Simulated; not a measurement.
# Cl2N2F4H8, r2SCAN: a self-consistent calculation at fixed positions

Program: an electronic-structure code (development build), plane waves with its own PAW datasets. The cell is a known structure type with other elements put in, at an estimated volume. It was generated, and needn't be a real material.

## Input

Lengths are in Å, energies in eV and positions fractional. Keys for the starting density, mixing and convergence are left out.

```yaml
crystal:
  lattice:
    - [6.527694, 0.0, 0.0]
    - [0.0, 6.527694, 0.0]
    - [0.0, 0.0, 3.867379]
  atoms:
    - { symbol: Cl, position: [0.5, 0.0, 0.62877] }
    - { symbol: Cl, position: [0.0, 0.5, 0.37123] }
    - { symbol: "N", position: [0.0, 0.0, 0.0] }
    - { symbol: "N", position: [0.5, 0.5, 0.0] }
    - { symbol: F, position: [0.35438, 0.14562, 0.3938] }
    - { symbol: F, position: [0.14562, 0.64562, 0.6062] }
    - { symbol: F, position: [0.64562, 0.85438, 0.3938] }
    - { symbol: F, position: [0.85438, 0.35438, 0.6062] }
    - { symbol: H, position: [0.130578, 0.035291, 0.147047] }
    - { symbol: H, position: [0.035291, 0.869422, 0.852953] }
    - { symbol: H, position: [0.869422, 0.964709, 0.147047] }
    - { symbol: H, position: [0.964709, 0.130578, 0.852953] }
    - { symbol: H, position: [0.630578, 0.464709, 0.852953] }
    - { symbol: H, position: [0.535291, 0.630578, 0.147047] }
    - { symbol: H, position: [0.369422, 0.535291, 0.852953] }
    - { symbol: H, position: [0.464709, 0.369422, 0.147047] }
kpoints:
  mp_grid: { grid: [3, 3, 5], shift: [0.0, 0.0, 0.0] }
magnetization:
  spin_polarized: false
scf:
  occupations: { method: fermi_dirac, width: 0.0414 }
  lower_state_search: "off"
hamiltonian:
  pseudopotentials: { kind: paw }
  xc: r2scan
basis:
  ecutwfc: 500
```

## Result

- Free energy: -6292.9332 eV per cell, -393.3083 eV per atom (its zero depends on the PAW datasets)
- Energy extrapolated to zero smearing: -6292.9099 eV per cell
- Valence electrons: 60
- k-points at the start of the run: 9
- Spin: not polarised

Electrons near each atom are the smooth valence density's integral over a sphere (radii in Å: Cl 1.28, N 1.02, F 0.96, H 0.66). The spheres may overlap, only waves up to 11 Å⁻¹ are summed, and the values aren't ionic charges.

| Atom | Electrons |
|---|---|
| Cl 1 | 7.24 |
| Cl 2 | 7.24 |
| N 3 | 5.59 |
| N 4 | 5.59 |
| F 5 | 6.83 |
| F 6 | 6.83 |
| F 7 | 6.83 |
| F 8 | 6.83 |
| H 9 | 0.88 |
| H 10 | 0.88 |
| H 11 | 0.88 |
| H 12 | 0.88 |
| H 13 | 0.88 |
| H 14 | 0.88 |
| H 15 | 0.88 |
| H 16 | 0.88 |

Long-wave Fourier components of the smooth valence density, as its integral over the cell times exp(-iG·r), in electrons:

| h k l | d, Å | Re | Im |
|---|---|---|---|
| 1 1 0 | 4.616 | -7.40 | 0.00 |
| 1 -1 0 | 4.616 | -7.40 | 0.00 |
| 0 0 1 | 3.867 | -13.9 | 0.00 |
| 0 1 1 | 3.327 | 0.00 | -3.50 |
| 0 1 -1 | 3.327 | 0.00 | 3.50 |
| 1 0 1 | 3.327 | 0.00 | 3.50 |
| 1 0 -1 | 3.327 | 0.00 | -3.50 |
| 0 2 0 | 3.264 | 10.9 | 0.00 |
| 2 0 0 | 3.264 | 10.9 | 0.00 |
| 1 1 1 | 2.964 | 19.3 | 9.12 |
| 1 1 -1 | 2.964 | 19.3 | -9.12 |
| 1 -1 1 | 2.964 | 19.3 | -9.12 |
| 1 -1 -1 | 2.964 | 19.3 | 9.12 |
| 1 2 0 | 2.919 | -16.2 | 0.00 |

This state isn't known to be the ground state.
